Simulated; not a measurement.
# Se4GaNb2, r2SCAN: a self-consistent calculation at fixed positions

Program: an electronic-structure code (development build), plane waves with its own PAW datasets. The cell is a known structure type with other elements put in, at an estimated volume. It was generated, and needn't be a real material.

## Input

Lengths are in Å, energies in eV and positions fractional. Keys for the starting density, mixing and convergence are left out.

```yaml
crystal:
  lattice:
    - [0.0, 3.54083189, 0.0]
    - [4.04253975, -1.77041594, 5.58918434]
    - [3.09303501, 0.0, -5.58918434]
  atoms:
    - { symbol: Se, position: [0.6353, 0.2706, 0.9746] }
    - { symbol: Se, position: [0.3647, 0.7294, 0.0254] }
    - { symbol: Ga, position: [0.0, 0.0, 0.0] }
    - { symbol: Se, position: [0.899, 0.798, 0.554] }
    - { symbol: Se, position: [0.101, 0.202, 0.446] }
    - { symbol: Nb, position: [0.2575, 0.515, 0.32] }
    - { symbol: Nb, position: [0.7425, 0.485, 0.68] }
kpoints:
  mp_grid: { grid: [5, 3, 3], shift: [0.5, 0.5, 0.0] }
magnetization:
  spin_polarized: false
scf:
  occupations: { method: fermi_dirac, width: 0.0257 }
  lower_state_search: "off"
hamiltonian:
  pseudopotentials: { kind: paw }
  xc: r2scan
basis:
  ecutwfc: 500
```

## Result

- Free energy: -34835.4343 eV per cell, -4976.4906 eV per atom (its zero depends on the PAW datasets)
- Energy extrapolated to zero smearing: -34835.4308 eV per cell
- Valence electrons: 103
- k-points at the start of the run: 23
- Spin: not polarised

Electrons near each atom are the smooth valence density's integral over a sphere (radii in Å: Se 1.40, Ga 1.40, Nb 1.40). The spheres may overlap, only waves up to 11 Å⁻¹ are summed, and the values aren't ionic charges.

| Atom | Electrons |
|---|---|
| Se 1 | 15.19 |
| Se 2 | 15.19 |
| Ga 3 | 12.00 |
| Se 4 | 15.29 |
| Se 5 | 15.29 |
| Nb 6 | 11.33 |
| Nb 7 | 11.33 |

Long-wave Fourier components of the smooth valence density, as its integral over the cell times exp(-iG·r), in electrons:

| h k l | d, Å | Re | Im |
|---|---|---|---|
| 0 1 0 | 6.243 | -5.23 | 0.00 |
| 0 0 1 | 5.782 | 3.54 | 0.00 |
| 0 1 -1 | 5.589 | 11.6 | 0.00 |
| 0 1 1 | 3.555 | 4.36 | 0.00 |
| 0 2 -1 | 3.422 | 6.82 | 0.00 |
| 1 0 0 | 3.406 | 12.2 | 0.00 |
| 1 -1 0 | 3.406 | 12.2 | 0.00 |
| 0 1 -2 | 3.191 | 1.15 | 0.00 |
| 0 2 0 | 3.122 | -17.0 | 0.00 |
| 1 0 -1 | 3.096 | -2.26 | 0.00 |
| 1 -1 1 | 3.096 | -2.26 | 0.00 |
| 0 0 2 | 2.891 | 37.5 | 0.00 |
| 1 0 1 | 2.796 | -38.2 | 0.00 |
| 1 -1 -1 | 2.796 | -38.2 | 0.00 |

This state isn't known to be the ground state.
